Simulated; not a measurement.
# F4Cu4Mg2, PBE: a self-consistent calculation at fixed positions

Program: an electronic-structure code (development build), plane waves with its own PAW datasets. The cell is a known structure type with other elements put in, then strained and with its atoms displaced. It was generated, and needn't be a real material.

## Input

Lengths are in Å, energies in eV and positions fractional. Keys for the starting density, mixing and convergence are left out.

```yaml
crystal:
  lattice:
    - [6.506857, 0.064243, -0.050357]
    - [0.064243, 6.212904, 0.002339]
    - [-0.024701, 0.001147, 3.287478]
  atoms:
    - { symbol: F, position: [0.19277, 0.679153, 0.460741] }
    - { symbol: F, position: [0.328257, 0.179516, 0.488028] }
    - { symbol: F, position: [0.810515, 0.284176, 0.514859] }
    - { symbol: F, position: [0.659434, 0.779021, 0.483915] }
    - { symbol: Cu, position: [0.413188, 0.903654, 0.064018] }
    - { symbol: Cu, position: [0.143687, 0.351804, 0.006374] }
    - { symbol: Cu, position: [0.655434, 0.116508, 0.958922] }
    - { symbol: Cu, position: [0.880342, 0.600685, 0.965464] }
    - { symbol: Mg, position: [0.982249, 0.020361, 0.044263] }
    - { symbol: Mg, position: [0.487003, 0.489394, 0.031541] }
kpoints:
  mp_grid: { grid: [3, 3, 6], shift: [0.0, 0.5, 0.0] }
magnetization:
  spin_polarized: false
scf:
  occupations: { method: fermi_dirac }
  lower_state_search: "off"
hamiltonian:
  pseudopotentials: { kind: paw }
  xc: pbe
basis:
  ecutwfc: 420
```

## Result

- Free energy: -33575.2141 eV per cell, -3357.5214 eV per atom (its zero depends on the PAW datasets)
- Energy extrapolated to zero smearing: -33575.1679 eV per cell
- Valence electrons: 124
- k-points at the start of the run: 28
- Spin: not polarised

Electrons near each atom are the smooth valence density's integral over a sphere (radii in Å: F 0.96, Cu 1.40, Mg 1.40). The spheres may overlap, only waves up to 11 Å⁻¹ are summed, and the values aren't ionic charges.

| Atom | Electrons |
|---|---|
| F 1 | 6.59 |
| F 2 | 6.63 |
| F 3 | 6.64 |
| F 4 | 6.62 |
| Cu 5 | 18.43 |
| Cu 6 | 18.42 |
| Cu 7 | 18.68 |
| Cu 8 | 18.21 |
| Mg 9 | 9.05 |
| Mg 10 | 8.90 |

Long-wave Fourier components of the smooth valence density, as its integral over the cell times exp(-iG·r), in electrons:

| h k l | d, Å | Re | Im |
|---|---|---|---|
| 1 0 0 | 6.505 | -3.04 | 3.65 |
| 0 1 0 | 6.212 | 2.60 | -7.15 |
| 1 1 0 | 4.539 | -24.1 | -1.10 |
| 1 -1 0 | 4.448 | -19.6 | 7.66 |
| 0 0 1 | 3.287 | 50.3 | -4.72 |
| 2 0 0 | 3.253 | -0.74 | 2.25 |
| 0 2 0 | 3.106 | 3.72 | -6.01 |
| 1 0 -1 | 2.952 | 11.5 | -0.98 |
| 1 0 1 | 2.916 | -8.45 | 7.68 |
| 0 1 1 | 2.907 | 6.15 | -10.6 |
| 2 1 0 | 2.906 | -16.5 | 9.36 |
| 0 1 -1 | 2.904 | -3.50 | -1.91 |
| 2 -1 0 | 2.858 | 23.2 | -10.3 |
| 1 2 0 | 2.825 | 24.1 | -4.80 |

This state isn't known to be the ground state.
